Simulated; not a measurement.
# Ga2N2, PBE: a self-consistent calculation at fixed positions

Program: an electronic-structure code (development build), plane waves with its own PAW datasets. The cell is strained, with displaced atoms. It was generated, and needn't be a real material.

## Input

Lengths are in Å, energies in eV and positions fractional. Keys for the starting density, mixing and convergence are left out.

```yaml
crystal:
  lattice:
    - [1.609396, 2.74644, -0.029201]
    - [-1.588006, 2.734091, -0.011097]
    - [-0.029449, -0.037846, 5.160851]
  atoms:
    - { symbol: Ga, position: [0.64322, 0.678608, 0.002509] }
    - { symbol: Ga, position: [0.336856, 0.32007, 0.495862] }
    - { symbol: "N", position: [0.646538, 0.694915, 0.375974] }
    - { symbol: "N", position: [0.317964, 0.326589, 0.885138] }
kpoints:
  mp_grid: { grid: [6, 6, 4], shift: [0.5, 0.5, 0.5] }
magnetization:
  spin_polarized: false
scf:
  occupations: { method: fermi_dirac }
  lower_state_search: "off"
hamiltonian:
  pseudopotentials: { kind: paw }
  xc: pbe
basis:
  ecutwfc: 420
```

## Result

- Free energy: -8335.6377 eV per cell, -2083.9094 eV per atom (its zero depends on the PAW datasets)
- Energy extrapolated to zero smearing: -8335.6377 eV per cell
- Valence electrons: 36
- k-points at the start of the run: 72
- Spin: not polarised

Electrons near each atom are the smooth valence density's integral over a sphere (radii in Å: Ga 1.40, N 1.02). The spheres may overlap, only waves up to 11 Å⁻¹ are summed, and the values aren't ionic charges.

| Atom | Electrons |
|---|---|
| Ga 1 | 13.10 |
| Ga 2 | 12.99 |
| N 3 | 5.06 |
| N 4 | 5.02 |

Long-wave Fourier components of the smooth valence density, as its integral over the cell times exp(-iG·r), in electrons:

| h k l | d, Å | Re | Im |
|---|---|---|---|
| 0 0 1 | 5.160 | 0.19 | -0.65 |
| 1 0 0 | 2.771 | -13.2 | -0.99 |
| 0 1 0 | 2.752 | -10.1 | 0.16 |
| 1 1 0 | 2.740 | -12.3 | -0.74 |
| 0 0 2 | 2.580 | 17.0 | 6.27 |
| 1 0 -1 | 2.459 | -3.75 | 8.98 |
| 1 1 -1 | 2.435 | 3.82 | -10.6 |
| 0 1 1 | 2.431 | 3.12 | 10.6 |
| 0 1 -1 | 2.426 | -3.83 | 10.7 |
| 1 0 1 | 2.424 | 2.72 | 10.2 |
| 1 1 1 | 2.405 | -2.33 | -10.4 |
| 1 0 -2 | 1.905 | -8.46 | 1.27 |
| 1 1 -2 | 1.892 | -6.41 | 1.95 |
| 0 1 2 | 1.885 | -5.48 | -1.71 |

This state isn't known to be the ground state.
